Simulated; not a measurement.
# BrClF8O4B2, PBE: a self-consistent calculation at fixed positions

Program: an electronic-structure code (development build), plane waves with its own PAW datasets. The cell is a crystal's, with a point defect. It was generated, and needn't be a real material.

## Input

Lengths are in Å, energies in eV and positions fractional. Keys for the starting density, mixing and convergence are left out.

```yaml
crystal:
  lattice:
    - [2.803795, 4.446998, -0.002711]
    - [2.76487, -4.422138, 0.014355]
    - [1.321915, 0.024656, -9.62747]
  atoms:
    - { symbol: Br, position: [0.939783, 0.096033, 0.753133] }
    - { symbol: Cl, position: [0.07908, 0.935442, 0.250796] }
    - { symbol: F, position: [0.330253, 0.209956, 0.940554] }
    - { symbol: F, position: [0.208947, 0.314213, 0.442884] }
    - { symbol: O, position: [0.73349, 0.135268, 0.675948] }
    - { symbol: O, position: [0.133941, 0.702241, 0.177007] }
    - { symbol: F, position: [0.588414, 0.703567, 0.938479] }
    - { symbol: F, position: [0.688215, 0.566033, 0.443652] }
    - { symbol: F, position: [0.520842, 0.38049, 0.135336] }
    - { symbol: F, position: [0.379776, 0.534396, 0.628188] }
    - { symbol: F, position: [0.804957, 0.40217, 0.931014] }
    - { symbol: F, position: [0.403044, 0.793735, 0.427528] }
    - { symbol: B, position: [0.560663, 0.420991, 0.987242] }
    - { symbol: B, position: [0.423189, 0.55756, 0.472278] }
    - { symbol: O, position: [0.031686, 0.889497, 0.700919] }
    - { symbol: O, position: [0.888689, 0.034209, 0.203716] }
kpoints:
  mp_grid: { grid: [4, 4, 2], shift: [0.0, 0.0, 0.0] }
magnetization:
  spin_polarized: false
scf:
  occupations: { method: methfessel_paxton, width: 0.0427 }
  lower_state_search: "off"
hamiltonian:
  pseudopotentials: { kind: paw }
  xc: pbe
total_charge: 2
basis:
  ecutwfc: 420
```

## Result

- Free energy: -12897.8646 eV per cell, -806.1165 eV per atom (its zero depends on the PAW datasets)
- Energy extrapolated to zero smearing: -12897.8637 eV per cell
- Valence electrons: 98
- k-points at the start of the run: 20
- Spin: not polarised

Electrons near each atom are the smooth valence density's integral over a sphere (radii in Å: Br 1.40, Cl 1.28, F 0.96, O 0.95, B 1.15). The spheres may overlap, only waves up to 11 Å⁻¹ are summed, and the values aren't ionic charges.

| Atom | Electrons |
|---|---|
| Br 1 | 9.04 |
| Cl 2 | 7.74 |
| F 3 | 6.76 |
| F 4 | 6.78 |
| O 5 | 5.85 |
| O 6 | 5.48 |
| F 7 | 6.69 |
| F 8 | 6.73 |
| F 9 | 6.71 |
| F 10 | 6.63 |
| F 11 | 6.72 |
| F 12 | 6.78 |
| B 13 | 5.81 |
| B 14 | 6.39 |
| O 15 | 5.81 |
| O 16 | 5.79 |

Long-wave Fourier components of the smooth valence density, as its integral over the cell times exp(-iG·r), in electrons:

| h k l | d, Å | Re | Im |
|---|---|---|---|
| 0 0 1 | 9.630 | -0.33 | -0.47 |
| 0 0 2 | 4.815 | 5.26 | 1.15 |
| 1 0 0 | 4.703 | -6.32 | -0.84 |
| 0 1 0 | 4.668 | -7.18 | -1.35 |
| 1 -1 0 | 4.434 | 20.8 | 0.62 |
| 1 0 1 | 4.434 | -7.52 | 8.04 |
| 0 1 1 | 4.397 | 7.22 | -6.70 |
| 1 0 -1 | 4.045 | 6.86 | 9.53 |
| 1 -1 1 | 4.034 | -7.68 | -15.6 |
| 0 1 -1 | 4.028 | -5.59 | -9.54 |
| 1 -1 -1 | 4.022 | 6.45 | -14.5 |
| 1 0 2 | 3.579 | -24.9 | -7.42 |
| 0 1 2 | 3.555 | -24.2 | -6.99 |
| 1 -1 2 | 3.268 | 4.68 | 0.88 |

This state isn't known to be the ground state.
